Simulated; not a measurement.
# NiF4, HSE06: a self-consistent calculation at fixed positions

Program: an electronic-structure code (development build), plane waves with its own PAW datasets. The cell is a known structure type with other elements put in, at an estimated volume. It was generated, and needn't be a real material.

## Input

Lengths are in Å, energies in eV and positions fractional. Keys for the starting density, mixing and convergence are left out.

```yaml
crystal:
  lattice:
    - [0.0, 4.007171, 0.0]
    - [4.007171, 0.0, 0.0]
    - [2.003586, 2.003586, -3.987516]
  atoms:
    - { symbol: Ni, position: [0.0, 0.0, 0.0], spin: 2.0 }
    - { symbol: F, position: [0.5, 0.0, 0.0] }
    - { symbol: F, position: [0.0, 0.5, 0.0] }
    - { symbol: F, position: [0.2277, 0.2277, 0.5446] }
    - { symbol: F, position: [0.7723, 0.7723, 0.4554] }
kpoints:
  mp_grid: { grid: [5, 5, 5], shift: [0, 0, 0] }
magnetization:
  spin_polarized: true
scf:
  occupations: { method: fermi_dirac, width: 0.0356 }
hamiltonian:
  pseudopotentials: { kind: paw }
  xc: hse06
basis:
  ecutwfc: 420
```

## Result

- Free energy: -9064.4521 eV per cell, -1812.8904 eV per atom (its zero depends on the PAW datasets)
- Energy extrapolated to zero smearing: -9064.4521 eV per cell
- Valence electrons: 46
- k-points at the start of the run: 18
- Spin: collinear
- Total spin moment of the cell: about 4.0 μB

Electrons near each atom are the smooth valence density's integral over a sphere (radii in Å: Ni 1.38, F 0.96). The spheres may overlap, only waves up to 11 Å⁻¹ are summed, and the values aren't ionic charges. The spin moments are the program's own, from other spheres that don't overlap.

| Atom | Electrons | Spin moment, μB |
|---|---|---|
| Ni 1 | 17.84 | 2.30 |
| F 2 | 6.72 | 0.20 |
| F 3 | 6.72 | 0.20 |
| F 4 | 6.60 | 0.44 |
| F 5 | 6.43 | 0.71 |

Long-wave Fourier components of the smooth valence density, as its integral over the cell times exp(-iG·r), in electrons:

| h k l | d, Å | Re | Im |
|---|---|---|---|
| 0 0 1 | 3.987 | 15.4 | 0.06 |
| 0 1 1 | 3.581 | 15.7 | 0.16 |
| 1 0 0 | 3.581 | 15.7 | -0.16 |
| 0 1 0 | 3.581 | 15.7 | -0.16 |
| 1 0 1 | 3.581 | 15.7 | 0.16 |
| 1 1 1 | 2.833 | 12.6 | 0.00 |
| 1 -1 0 | 2.833 | 12.5 | 0.00 |
| 1 1 2 | 2.310 | -6.43 | 0.02 |
| 1 -1 -1 | 2.310 | -6.25 | -0.04 |
| 1 1 0 | 2.310 | -6.43 | -0.02 |
| 1 -1 1 | 2.310 | -6.25 | 0.04 |
| 1 0 -1 | 2.215 | 7.54 | 0.10 |
| 0 1 2 | 2.215 | 7.54 | -0.10 |
| 1 0 2 | 2.215 | 7.54 | -0.10 |

This state isn't known to be the ground state.
